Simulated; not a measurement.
# Br2, PBE: a self-consistent calculation at fixed positions

Program: an electronic-structure code (development build), plane waves with its own PAW datasets. The system is an isolated atom, molecule or cluster in a periodic box.

## Input

Lengths are in Å, energies in eV and positions fractional. Keys for the starting density, mixing and convergence are left out.

```yaml
crystal:
  lattice:
    - [8.93481, 0.0, 0.0]
    - [0.0, 9.226478, 0.0]
    - [0.0, 0.0, 8.579257]
  atoms:
    - { symbol: Br, position: [0.706196, 0.295763, 0.043016] }
    - { symbol: Br, position: [0.976312, 0.32376, 0.938577] }
kpoints:
  mp_grid: { grid: [1, 1, 1], shift: [0.0, 0.0, 0.0] }
magnetization:
  spin_polarized: false
scf:
  occupations: { method: fermi_dirac }
  lower_state_search: "off"
hamiltonian:
  pseudopotentials: { kind: paw }
  xc: pbe
basis:
  ecutwfc: 420
```

## Result

- Free energy: -5565.7180 eV per cell, -2782.8590 eV per atom (its zero depends on the PAW datasets)
- Energy extrapolated to zero smearing: -5565.7137 eV per cell
- Valence electrons: 14
- k-points at the start of the run: 1
- Spin: not polarised

Electrons near each atom are the smooth valence density's integral over a sphere (radii in Å: Br 1.40). The spheres may overlap, only waves up to 11 Å⁻¹ are summed, and the values aren't ionic charges.

| Atom | Electrons |
|---|---|
| Br 1 | 5.81 |
| Br 2 | 5.81 |

Long-wave Fourier components of the smooth valence density, as its integral over the cell times exp(-iG·r), in electrons:

| h k l | d, Å | Re | Im |
|---|---|---|---|
| 0 1 0 | 9.226 | -4.61 | -11.7 |
| 1 0 0 | 8.935 | 4.58 | 7.09 |
| 0 0 1 | 8.579 | 11.8 | 0.68 |
| 1 1 0 | 6.418 | 4.00 | -5.58 |
| 1 -1 0 | 6.418 | -8.15 | 1.63 |
| 0 1 1 | 6.283 | -3.40 | -10.3 |
| 0 1 -1 | 6.283 | -4.32 | -9.34 |
| 1 0 1 | 6.188 | 4.79 | 8.45 |
| 1 0 -1 | 6.188 | 2.63 | 3.60 |
| 1 1 1 | 5.139 | 5.22 | -6.46 |
| 1 1 -1 | 5.139 | 1.71 | -2.70 |
| 1 -1 1 | 5.139 | -9.06 | 1.28 |
| 1 -1 -1 | 5.139 | -4.67 | 1.22 |
| 0 2 0 | 4.613 | -6.67 | 6.22 |

This state isn't known to be the ground state.
